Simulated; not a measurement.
# AuMg, a composed functional: a self-consistent calculation at fixed positions

Program: an electronic-structure code (development build), plane waves with its own PAW datasets. The cell is strained, with displaced atoms. It was generated, and needn't be a real material.

## Input

Lengths are in Å, energies in eV and positions fractional. Keys for the starting density, mixing and convergence are left out.

```yaml
crystal:
  lattice:
    - [3.242516, 0.028411, 0.012321]
    - [0.028411, 3.356546, -0.013166]
    - [0.012321, -0.013166, 3.152191]
  atoms:
    - { symbol: Au, position: [0.065188, 0.031885, 0.995875] }
    - { symbol: Mg, position: [0.487355, 0.487927, 0.506394] }
kpoints:
  mp_grid: { grid: [6, 5, 6], shift: [0.5, 0.5, 0.0] }
magnetization:
  spin_polarized: false
scf:
  occupations: { method: fermi_dirac, width: 0.011 }
  lower_state_search: "off"
hamiltonian:
  pseudopotentials: { kind: paw }
  xc: { exchange: rpw86, correlation: pbe }
basis:
  ecutwfc: 420
```

## Result

- Free energy: -15163.6211 eV per cell, -7581.8106 eV per atom (its zero depends on the PAW datasets)
- Energy extrapolated to zero smearing: -15163.6207 eV per cell
- Valence electrons: 29
- k-points at the start of the run: 90
- Spin: not polarised

Electrons near each atom are the smooth valence density's integral over a sphere (radii in Å: Au 1.40, Mg 1.40). The spheres may overlap, only waves up to 11 Å⁻¹ are summed, and the values aren't ionic charges.

| Atom | Electrons |
|---|---|
| Au 1 | 17.95 |
| Mg 2 | 9.20 |

Long-wave Fourier components of the smooth valence density, as its integral over the cell times exp(-iG·r), in electrons:

| h k l | d, Å | Re | Im |
|---|---|---|---|
| 0 1 0 | 3.356 | 5.13 | -3.15 |
| 1 0 0 | 3.242 | 4.12 | -5.61 |
| 0 0 1 | 3.152 | 4.97 | 0.62 |
| 1 1 0 | 2.352 | 13.5 | -4.14 |
| 1 -1 0 | 2.312 | 14.8 | -1.79 |
| 0 1 -1 | 2.307 | 14.7 | -1.23 |
| 0 1 1 | 2.288 | 14.7 | -1.28 |
| 1 0 1 | 2.269 | 14.1 | -2.94 |
| 1 0 -1 | 2.251 | 13.7 | -2.82 |
| 1 1 -1 | 1.885 | -0.37 | -4.82 |
| 1 1 1 | 1.885 | -0.25 | -4.11 |
| 1 -1 1 | 1.874 | 0.61 | -0.94 |
| 1 -1 -1 | 1.854 | 0.47 | -1.66 |
| 0 2 0 | 1.678 | 9.59 | -1.17 |

This state isn't known to be the ground state.
